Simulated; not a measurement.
# RhLa2In8, PBE: a self-consistent calculation at fixed positions

Program: an electronic-structure code (development build), plane waves with its own PAW datasets. The cell is disordered. It was generated, and needn't be a real material.

## Input

Lengths are in Å, energies in eV and positions fractional. Keys for the starting density, mixing and convergence are left out.

```yaml
crystal:
  lattice:
    - [7.23305, 1.831974, 0.269899]
    - [-0.860386, 6.402474, -0.067394]
    - [1.492349, -0.576365, 6.421418]
  atoms:
    - { symbol: Rh, position: [0.692234, 0.506019, 0.101355] }
    - { symbol: La, position: [0.747838, 0.43748, 0.576173] }
    - { symbol: La, position: [0.087232, 0.165854, 0.071617] }
    - { symbol: In, position: [0.100126, 0.540836, 0.774279] }
    - { symbol: In, position: [0.998019, 0.681273, 0.223453] }
    - { symbol: In, position: [0.315498, 0.481286, 0.342715] }
    - { symbol: In, position: [0.303278, 0.868241, 0.619072] }
    - { symbol: In, position: [0.459442, 0.037877, 0.244735] }
    - { symbol: In, position: [0.686828, 0.939406, 0.527749] }
    - { symbol: In, position: [0.371102, 0.69436, 0.980035] }
    - { symbol: In, position: [0.791226, 0.881031, 0.912774] }
kpoints:
  mp_grid: { grid: [3, 3, 3], shift: [0.5, 0.5, 0.0] }
magnetization:
  spin_polarized: false
scf:
  occupations: { method: fermi_dirac }
  lower_state_search: "off"
hamiltonian:
  pseudopotentials: { kind: paw }
  xc: pbe
basis:
  ecutwfc: 420
```

## Result

- Free energy: -63685.7300 eV per cell, -5789.6118 eV per atom (its zero depends on the PAW datasets)
- Energy extrapolated to zero smearing: -63685.6061 eV per cell
- Valence electrons: 143
- k-points at the start of the run: 14
- Spin: not polarised

Electrons near each atom are the smooth valence density's integral over a sphere (radii in Å: Rh 1.40, La 1.40, In 1.40). The spheres may overlap, only waves up to 11 Å⁻¹ are summed, and the values aren't ionic charges.

| Atom | Electrons |
|---|---|
| Rh 1 | 15.99 |
| La 2 | 8.17 |
| La 3 | 8.21 |
| In 4 | 11.58 |
| In 5 | 11.60 |
| In 6 | 11.56 |
| In 7 | 11.55 |
| In 8 | 11.53 |
| In 9 | 11.55 |
| In 10 | 11.59 |
| In 11 | 11.50 |

Long-wave Fourier components of the smooth valence density, as its integral over the cell times exp(-iG·r), in electrons:

| h k l | d, Å | Re | Im |
|---|---|---|---|
| 1 0 0 | 7.182 | -6.25 | 1.19 |
| 0 0 1 | 6.356 | 11.6 | -12.6 |
| 0 1 0 | 6.338 | -12.1 | 30.0 |
| 1 0 1 | 5.490 | 7.75 | 13.4 |
| 1 1 0 | 5.146 | -8.99 | 2.94 |
| 0 1 -1 | 4.891 | -1.60 | -0.69 |
| 1 -1 0 | 4.437 | -13.4 | 2.84 |
| 1 0 -1 | 4.260 | 7.44 | -4.40 |
| 1 -1 1 | 4.198 | -0.51 | -10.9 |
| 0 1 1 | 4.170 | -18.0 | 12.4 |
| 1 1 1 | 4.103 | 7.67 | -5.68 |
| 1 1 -1 | 3.904 | 4.17 | -14.4 |
| 2 0 0 | 3.591 | -19.9 | 1.82 |
| 2 0 1 | 3.527 | 13.9 | -16.6 |

This state isn't known to be the ground state.
